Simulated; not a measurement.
# DyCo2Si2, r2SCAN: a self-consistent calculation at fixed positions

Program: an electronic-structure code (development build), plane waves with its own PAW datasets. The cell is disordered. It was generated, and needn't be a real material.

## Input

Lengths are in Å, energies in eV and positions fractional. Keys for the starting density, mixing and convergence are left out.

```yaml
crystal:
  lattice:
    - [4.218415, -0.094915, 0.223075]
    - [0.071758, 4.171706, -0.141724]
    - [0.235414, 0.157392, 4.484821]
  atoms:
    - { symbol: Dy, position: [0.857624, 0.97744, 0.55865] }
    - { symbol: Co, position: [0.512032, 0.13086, 0.102033] }
    - { symbol: Co, position: [0.725396, 0.637271, 0.075746] }
    - { symbol: Si, position: [0.041613, 0.234583, 0.031138] }
    - { symbol: Si, position: [0.3041, 0.637237, 0.796617] }
kpoints:
  mp_grid: { grid: [4, 4, 4], shift: [0.5, 0.0, 0.0] }
magnetization:
  spin_polarized: false
scf:
  occupations: { method: gaussian, width: 0.0176 }
  lower_state_search: standard
hamiltonian:
  pseudopotentials: { kind: paw }
  xc: r2scan
basis:
  ecutwfc: 500
```

## Result

- Free energy: -22152.5964 eV per cell, -4430.5193 eV per atom (its zero depends on the PAW datasets)
- Energy extrapolated to zero smearing: -22152.5952 eV per cell
- Valence electrons: 62
- k-points at the start of the run: 32
- Spin: not polarised

Electrons near each atom are the smooth valence density's integral over a sphere (radii in Å: Dy 1.40, Co 1.39, Si 1.40). The spheres may overlap, only waves up to 11 Å⁻¹ are summed, and the values aren't ionic charges.

| Atom | Electrons |
|---|---|
| Dy 1 | 18.17 |
| Co 2 | 17.29 |
| Co 3 | 17.24 |
| Si 4 | 4.33 |
| Si 5 | 3.61 |

Long-wave Fourier components of the smooth valence density, as its integral over the cell times exp(-iG·r), in electrons:

| h k l | d, Å | Re | Im |
|---|---|---|---|
| 0 0 1 | 4.469 | 13.1 | -8.17 |
| 1 0 0 | 4.202 | -5.69 | 24.8 |
| 0 1 0 | 4.175 | 14.5 | 2.04 |
| 1 0 1 | 3.234 | -15.0 | 13.2 |
| 0 1 1 | 3.055 | -15.3 | 0.96 |
| 0 1 -1 | 3.046 | -9.40 | -3.97 |
| 1 -1 0 | 2.973 | 10.5 | -4.65 |
| 1 1 0 | 2.951 | -8.82 | 10.4 |
| 1 0 -1 | 2.914 | -21.5 | -8.31 |
| 1 -1 1 | 2.561 | -16.0 | -14.9 |
| 1 1 1 | 2.552 | -20.1 | 0.27 |
| 1 -1 -1 | 2.397 | 4.73 | -20.5 |
| 1 1 -1 | 2.382 | -14.7 | -18.8 |
| 0 0 2 | 2.235 | 16.3 | -24.9 |

This state isn't known to be the ground state.
